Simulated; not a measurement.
# Hg4La4Cs4Se12, r2SCAN: a self-consistent calculation at fixed positions

Program: an electronic-structure code (development build), plane waves with its own PAW datasets. The cell is a slab in vacuum. It was generated, and needn't be a real material.

## Input

Lengths are in Å, energies in eV and positions fractional. Keys for the starting density, mixing and convergence are left out.

```yaml
crystal:
  lattice:
    - [11.328039, 0.0, 0.0]
    - [-0.050018, 4.393966, 0.0]
    - [0.0, 0.0, 26.978999]
  atoms:
    - { symbol: Hg, position: [0.736123, 0.768952, 0.210738] }
    - { symbol: Hg, position: [0.791089, 0.102538, 0.497759] }
    - { symbol: Hg, position: [0.253748, 0.768769, 0.156569] }
    - { symbol: Hg, position: [0.299243, 0.169483, 0.451345] }
    - { symbol: La, position: [0.026312, 0.311694, 0.185868] }
    - { symbol: La, position: [0.028264, 0.631952, 0.479161] }
    - { symbol: La, position: [0.508591, 0.260671, 0.191354] }
    - { symbol: La, position: [0.503868, 0.629722, 0.482001] }
    - { symbol: Cs, position: [0.771959, 0.859399, 0.04352] }
    - { symbol: Cs, position: [0.755973, 0.220975, 0.331737] }
    - { symbol: Cs, position: [0.23013, 0.349147, 0.033902] }
    - { symbol: Cs, position: [0.280998, 0.662239, 0.317458] }
    - { symbol: Se, position: [0.945078, 0.697402, 0.25804] }
    - { symbol: Se, position: [0.972357, 0.128661, 0.547352] }
    - { symbol: Se, position: [0.442883, 0.760287, 0.112428] }
    - { symbol: Se, position: [0.472049, 0.185869, 0.401361] }
    - { symbol: Se, position: [0.058707, 0.758167, 0.10934] }
    - { symbol: Se, position: [0.092599, 0.132069, 0.400292] }
    - { symbol: Se, position: [0.557388, 0.669582, 0.258673] }
    - { symbol: Se, position: [0.554687, 0.112777, 0.557753] }
    - { symbol: Se, position: [0.778976, 0.246497, 0.13917] }
    - { symbol: Se, position: [0.77811, 0.608974, 0.436237] }
    - { symbol: Se, position: [0.258541, 0.273344, 0.218293] }
    - { symbol: Se, position: [0.262688, 0.596126, 0.509368] }
kpoints:
  mp_grid: { grid: [2, 4, 1], shift: [0.5, 0.0, 0.0] }
magnetization:
  spin_polarized: false
scf:
  occupations: { method: fermi_dirac, width: 0.0141 }
  lower_state_search: "off"
hamiltonian:
  pseudopotentials: { kind: paw }
  xc: r2scan
basis:
  ecutwfc: 500
```

## Result

- Free energy: -168880.0339 eV per cell, -7036.6681 eV per atom (its zero depends on the PAW datasets)
- Energy extrapolated to zero smearing: -168880.0296 eV per cell
- Valence electrons: 352
- k-points at the start of the run: 4
- Spin: not polarised

Electrons near each atom are the smooth valence density's integral over a sphere (radii in Å: Hg 1.40, La 1.40, Cs 1.40, Se 1.40). The spheres may overlap, only waves up to 11 Å⁻¹ are summed, and the values aren't ionic charges.

| Atom | Electrons |
|---|---|
| Hg 1 | 18.62 |
| Hg 2 | 18.60 |
| Hg 3 | 18.75 |
| Hg 4 | 18.78 |
| La 5 | 8.22 |
| La 6 | 8.18 |
| La 7 | 8.22 |
| La 8 | 8.15 |
| Cs 9 | 6.70 |
| Cs 10 | 6.70 |
| Cs 11 | 6.68 |
| Cs 12 | 6.71 |
| Se 13 | 15.06 |
| Se 14 | 15.13 |
| Se 15 | 15.12 |
| Se 16 | 15.18 |
| Se 17 | 15.14 |
| Se 18 | 15.01 |
| Se 19 | 15.25 |
| Se 20 | 14.89 |
| Se 21 | 15.02 |
| Se 22 | 15.06 |
| Se 23 | 15.19 |
| Se 24 | 15.20 |

Long-wave Fourier components of the smooth valence density, as its integral over the cell times exp(-iG·r), in electrons:

| h k l | d, Å | Re | Im |
|---|---|---|---|
| 0 0 1 | 26.979 | -77.9 | -178 |
| 0 0 2 | 13.489 | 39.0 | -48.7 |
| 1 0 0 | 11.327 | -0.55 | -6.31 |
| 1 0 1 | 10.444 | -1.34 | -3.57 |
| 1 0 -1 | 10.444 | 10.3 | -8.64 |
| 0 0 3 | 8.993 | -131 | -19.4 |
| 1 0 2 | 8.675 | 7.41 | -14.0 |
| 1 0 -2 | 8.675 | 5.97 | -3.91 |
| 1 0 3 | 7.043 | -31.2 | 1.49 |
| 1 0 -3 | 7.043 | 24.0 | 8.37 |
| 0 0 4 | 6.745 | 35.1 | 46.3 |
| 1 0 4 | 5.795 | 17.1 | 14.8 |
| 1 0 -4 | 5.795 | -10.8 | 25.0 |
| 2 0 0 | 5.664 | -25.3 | 13.8 |

This state isn't known to be the ground state.
